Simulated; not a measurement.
# Al2Ge4Dy4, r2SCAN: a self-consistent calculation at fixed positions

Program: an electronic-structure code (development build), plane waves with its own PAW datasets. The cell is a known structure type with other elements put in, at an estimated volume. It was generated, and needn't be a real material.

## Input

Lengths are in Å, energies in eV and positions fractional. Keys for the starting density, mixing and convergence are left out.

```yaml
crystal:
  lattice:
    - [0.0, 5.583998, 0.0]
    - [4.974186, -2.791999, 0.0]
    - [1.940424, 0.0, -7.381238]
  atoms:
    - { symbol: Al, position: [0.1636, 0.0, 0.25] }
    - { symbol: Al, position: [0.8364, 0.0, 0.75] }
    - { symbol: Ge, position: [0.268, 0.277, 0.5016] }
    - { symbol: Ge, position: [0.991, 0.723, 0.9984] }
    - { symbol: Ge, position: [0.732, 0.723, 0.4984] }
    - { symbol: Ge, position: [0.009, 0.277, 0.0016] }
    - { symbol: Dy, position: [0.48513, 0.71052, 0.14741] }
    - { symbol: Dy, position: [0.77461, 0.28948, 0.35259] }
    - { symbol: Dy, position: [0.51487, 0.28948, 0.85259] }
    - { symbol: Dy, position: [0.22539, 0.71052, 0.64741] }
kpoints:
  mp_grid: { grid: [4, 4, 3], shift: [0.0, 0.0, 0.5] }
magnetization:
  spin_polarized: false
scf:
  occupations: { method: fermi_dirac }
  lower_state_search: standard
hamiltonian:
  pseudopotentials: { kind: paw }
  xc: r2scan
basis:
  ecutwfc: 500
```

## Result

- Free energy: -60753.6376 eV per cell, -6075.3638 eV per atom (its zero depends on the PAW datasets)
- Energy extrapolated to zero smearing: -60753.0484 eV per cell
- Valence electrons: 142
- k-points at the start of the run: 17
- Spin: not polarised

Electrons near each atom are the smooth valence density's integral over a sphere (radii in Å: Al 1.40, Ge 1.40, Dy 1.40). The spheres may overlap, only waves up to 11 Å⁻¹ are summed, and the values aren't ionic charges.

| Atom | Electrons |
|---|---|
| Al 1 | 2.16 |
| Al 2 | 2.16 |
| Ge 3 | 13.22 |
| Ge 4 | 13.22 |
| Ge 5 | 13.22 |
| Ge 6 | 13.22 |
| Dy 7 | 17.88 |
| Dy 8 | 17.88 |
| Dy 9 | 17.88 |
| Dy 10 | 17.88 |

Long-wave Fourier components of the smooth valence density, as the integral over the cell of the density times exp(-iG·r), in electrons:

| h k l | d, Å | Re | Im |
|---|---|---|---|
| 1 0 0 | 4.830 | -4.61 | 0.00 |
| 1 -1 0 | 4.830 | -4.61 | 0.00 |
| 0 1 0 | 4.811 | -20.7 | 0.00 |
| 1 0 1 | 4.301 | 24.2 | 0.00 |
| 1 -1 -1 | 4.301 | -24.2 | 0.00 |
| 1 0 -1 | 3.824 | -15.1 | 0.00 |
| 1 -1 1 | 3.824 | 15.1 | 0.00 |
| 0 0 2 | 3.691 | 25.3 | 0.00 |
| 0 1 2 | 3.371 | 45.0 | 0.00 |
| 1 0 2 | 3.132 | -4.17 | 0.00 |
| 1 -1 -2 | 3.132 | -4.17 | 0.00 |
| 1 1 1 | 2.815 | -21.1 | 0.00 |
| 1 -2 -1 | 2.815 | 21.1 | 0.00 |
| 2 -1 0 | 2.792 | -5.31 | 0.00 |

This state isn't known to be the ground state. Spin polarisation was switched off, and a magnetic state may lie much lower.
